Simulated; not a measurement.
# Co2O2, revPBE: a self-consistent calculation at fixed positions

Program: an electronic-structure code (development build), plane waves with its own PAW datasets. The cell is a known structure type with other elements put in, at an estimated volume. It was generated, and needn't be a real material.

## Input

Lengths are in Å, energies in eV and positions fractional. Keys for the starting density, mixing and convergence are left out.

```yaml
crystal:
  lattice:
    - [2.0652, 2.0652, 4.1304]
    - [4.1304, 2.0652, 2.0652]
    - [2.0652, 4.1304, 2.0652]
  atoms:
    - { symbol: Co, position: [0.0, 0.0, 0.0], spin: 3.0 }
    - { symbol: Co, position: [0.5, 0.5, 0.5], spin: -3.0 }
    - { symbol: O, position: [0.25, 0.25, 0.25] }
    - { symbol: O, position: [0.75, 0.75, 0.75] }
kpoints:
  mp_grid: { grid: [7, 7, 7], shift: [0.0, 0.0, 0.0] }
magnetization:
  spin_polarized: true
scf:
  occupations: { method: fermi_dirac }
hamiltonian:
  pseudopotentials: { kind: paw }
  xc: revpbe
basis:
  ecutwfc: 420
```

## Result

- Free energy: -11393.9143 eV per cell, -2848.4786 eV per atom (its zero depends on the PAW datasets)
- Energy extrapolated to zero smearing: -11393.8186 eV per cell
- Valence electrons: 46
- k-points at the start of the run: 44
- Spin: collinear
- Total spin moment of the cell: about 0.0 μB

Electrons near each atom are the smooth valence density's integral over a sphere (radii in Å: Co 1.39, O 0.95). The spheres may overlap, only waves up to 11 Å⁻¹ are summed, and the values aren't ionic charges. The spin moments are the program's own, from other spheres that don't overlap.

| Atom | Electrons | Spin moment, μB |
|---|---|---|
| Co 1 | 16.90 | 2.32 |
| Co 2 | 16.90 | -2.32 |
| O 3 | 5.74 | 0.00 |
| O 4 | 5.74 | 0.00 |

Long-wave Fourier components of the smooth valence density, as its integral over the cell times exp(-iG·r), in electrons:

| h k l | d, Å | Re | Im |
|---|---|---|---|
| 0 1 1 | 2.385 | 14.5 | 0.00 |
| 1 0 1 | 2.385 | 14.5 | 0.00 |
| 1 1 0 | 2.385 | 14.5 | 0.00 |
| 2 2 2 | 2.385 | 14.5 | 0.00 |
| 2 1 1 | 2.065 | 26.0 | 0.00 |
| 1 1 2 | 2.065 | 26.0 | 0.00 |
| 1 2 1 | 2.065 | 26.0 | 0.00 |
| 1 0 -1 | 1.460 | 17.2 | 0.00 |
| 1 -1 0 | 1.460 | 17.2 | 0.00 |
| 0 1 -1 | 1.460 | 17.2 | 0.00 |
| 3 2 3 | 1.460 | 17.2 | 0.00 |
| 3 3 2 | 1.460 | 17.2 | 0.00 |
| 2 3 3 | 1.460 | 17.2 | 0.00 |
| 0 0 2 | 1.245 | 8.67 | 0.00 |

This state isn't known to be the ground state.
